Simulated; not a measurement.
# Cr2O4Tl2, PBEsol with spin-orbit coupling: a self-consistent calculation at fixed positions

Program: an electronic-structure code (development build), plane waves with its own PAW datasets. The cell is a known structure type with other elements put in, at an estimated volume. It was generated, and needn't be a real material.

## Input

Lengths are in Å, energies in eV and positions fractional. Keys for the starting density, mixing and convergence are left out.

```yaml
crystal:
  lattice:
    - [5.52575, 0.0, 0.0]
    - [-2.762875, 4.785444, 0.0]
    - [0.0, -3.190292, 4.85084]
  atoms:
    - { symbol: Cr, position: [0.372, 0.744, 0.116], spin: 3, spin_axis: [0.28605, 0.79919, -0.52865] }
    - { symbol: Cr, position: [0.628, 0.256, 0.884], spin: 3, spin_axis: [0.28605, 0.79919, -0.52865] }
    - { symbol: O, position: [0.5, 0.0, 0.5] }
    - { symbol: O, position: [0.5, 0.0, 0.0] }
    - { symbol: O, position: [0.0, 0.5, 0.0] }
    - { symbol: O, position: [0.5, 0.5, 0.0] }
    - { symbol: Tl, position: [0.124, 0.248, 0.372] }
    - { symbol: Tl, position: [0.876, 0.752, 0.628] }
kpoints:
  mp_grid: { grid: [4, 5, 4], shift: [0.5, 0.5, 0.0] }
magnetization:
  noncollinear: true
  spin_orbit: true
scf:
  occupations: { method: methfessel_paxton, width: 0.0248 }
hamiltonian:
  pseudopotentials: { kind: paw_fr }
  xc: pbesol
basis:
  ecutwfc: 420
```

## Result

- Free energy: -31602.1154 eV per cell, -3950.2644 eV per atom (its zero depends on the PAW datasets)
- Energy extrapolated to zero smearing: -31602.1155 eV per cell
- Valence electrons: 78
- k-points at the start of the run: 40
- Spin: spinor wavefunctions
- Total spin moment of the cell: about (0.0, 0.0, -0.1) μB

Electrons near each atom are the smooth valence density's integral over a sphere (radii in Å: Cr 1.40, O 0.95, Tl 1.40). The spheres may overlap, only waves up to 11 Å⁻¹ are summed, and the values aren't ionic charges. The spin moments are the program's own, under a smooth weight round each atom that overlaps its neighbours', so an atom can show some of a neighbour's spin and they needn't add up to the total.

| Atom | Electrons | Spin moment (x, y, z), μB |
|---|---|---|
| Cr 1 | 15.82 | 0.01, 0.00, -0.03 |
| Cr 2 | 15.82 | 0.01, 0.00, -0.03 |
| O 3 | 5.61 | 0.00, 0.00, 0.00 |
| O 4 | 5.82 | 0.00, 0.00, -0.01 |
| O 5 | 5.82 | 0.00, 0.00, -0.01 |
| O 6 | 5.82 | 0.00, 0.00, -0.01 |
| Tl 7 | 11.19 | 0.00, 0.00, 0.00 |
| Tl 8 | 11.19 | 0.00, 0.00, 0.00 |

Long-wave Fourier components of the smooth valence density, as its integral over the cell times exp(-iG·r), in electrons:

| h k l | d, Å | Re | Im |
|---|---|---|---|
| 0 0 1 | 4.851 | 14.3 | 0.00 |
| 0 1 -1 | 4.546 | -12.8 | 0.00 |
| 1 0 0 | 4.546 | -12.8 | 0.00 |
| 1 -1 0 | 4.546 | -12.8 | 0.00 |
| 0 1 0 | 3.998 | -0.57 | 0.00 |
| 1 0 -1 | 3.998 | -0.57 | 0.00 |
| 1 -1 1 | 3.998 | -0.57 | 0.00 |
| 1 0 1 | 2.896 | -31.3 | 0.00 |
| 1 -1 -1 | 2.896 | -31.3 | 0.00 |
| 0 1 -2 | 2.896 | -31.3 | 0.00 |
| 1 1 -1 | 2.763 | 30.1 | 0.00 |
| 1 -2 1 | 2.763 | 30.1 | 0.00 |
| 2 -1 0 | 2.763 | 30.1 | 0.00 |
| 0 1 1 | 2.487 | -5.36 | 0.00 |

This state isn't known to be the ground state.
